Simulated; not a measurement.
# Cl8Pa2, a composed functional: a self-consistent calculation at fixed positions

Program: an electronic-structure code (development build), plane waves with its own PAW datasets. The cell is strained, with displaced atoms. It was generated, and needn't be a real material.

## Input

Lengths are in Å, energies in eV and positions fractional. Keys for the starting density, mixing and convergence are left out.

```yaml
crystal:
  lattice:
    - [-4.138186, 4.130508, 3.699851]
    - [4.137226, -4.130632, 3.698915]
    - [4.139982, 4.132428, -3.69999]
  atoms:
    - { symbol: Cl, position: [0.345416, 0.789464, 0.561431] }
    - { symbol: Cl, position: [0.785518, 0.735688, 0.44331] }
    - { symbol: Cl, position: [0.733462, 0.793694, 0.942625] }
    - { symbol: Cl, position: [0.794568, 0.355772, 0.064685] }
    - { symbol: Cl, position: [0.650962, 0.198921, 0.448688] }
    - { symbol: Cl, position: [0.211399, 0.651388, 0.933876] }
    - { symbol: Cl, position: [0.277903, 0.216987, 0.064265] }
    - { symbol: Cl, position: [0.230301, 0.278874, 0.563004] }
    - { symbol: Pa, position: [0.136264, 0.881114, 0.257987] }
    - { symbol: Pa, position: [0.86734, 0.126099, 0.7573] }
kpoints:
  mp_grid: { grid: [3, 3, 3], shift: [0.0, 0.0, 0.0] }
magnetization:
  spin_polarized: false
scf:
  occupations: { method: tetrahedron }
  lower_state_search: "off"
hamiltonian:
  pseudopotentials: { kind: paw }
  xc:
    exchange: { pbe: { weight: 1.0, kappa: 0.883, mu: 0.1133 } }
    correlation: pbe
basis:
  ecutwfc: 420
```

## Result

- Free energy: -35318.4491 eV per cell, -3531.8449 eV per atom (its zero depends on the PAW datasets)
- Valence electrons: 82
- k-points at the start of the run: 14
- Spin: not polarised

Electrons near each atom are the smooth valence density's integral over a sphere (radii in Å: Cl 1.28, Pa 1.40). The spheres may overlap, only waves up to 11 Å⁻¹ are summed, and the values aren't ionic charges.

| Atom | Electrons |
|---|---|
| Cl 1 | 6.24 |
| Cl 2 | 6.22 |
| Cl 3 | 6.22 |
| Cl 4 | 6.24 |
| Cl 5 | 6.27 |
| Cl 6 | 6.21 |
| Cl 7 | 6.21 |
| Cl 8 | 6.22 |
| Pa 9 | 9.65 |
| Pa 10 | 9.68 |

Long-wave Fourier components of the smooth valence density, as its integral over the cell times exp(-iG·r), in electrons:

| h k l | d, Å | Re | Im |
|---|---|---|---|
| 0 0 1 | 5.849 | -0.30 | 0.39 |
| 1 -1 0 | 5.846 | -0.71 | 0.17 |
| 1 0 -1 | 5.517 | 11.6 | 0.79 |
| 0 1 0 | 5.516 | 10.7 | -0.04 |
| 0 1 -1 | 5.512 | -10.6 | -0.21 |
| 1 0 0 | 5.512 | 8.91 | -0.34 |
| 1 -1 -1 | 4.139 | 19.2 | 1.03 |
| 1 -1 1 | 4.131 | -19.0 | 0.07 |
| 1 1 -1 | 3.699 | 1.47 | -1.18 |
| 1 0 -2 | 3.310 | 0.18 | -0.51 |
| 0 1 1 | 3.310 | -1.25 | -0.63 |
| 2 -1 -1 | 3.309 | -0.50 | 0.41 |
| 1 -2 0 | 3.309 | 0.30 | -0.10 |
| 0 1 -2 | 3.308 | 1.61 | -0.90 |

This state isn't known to be the ground state.
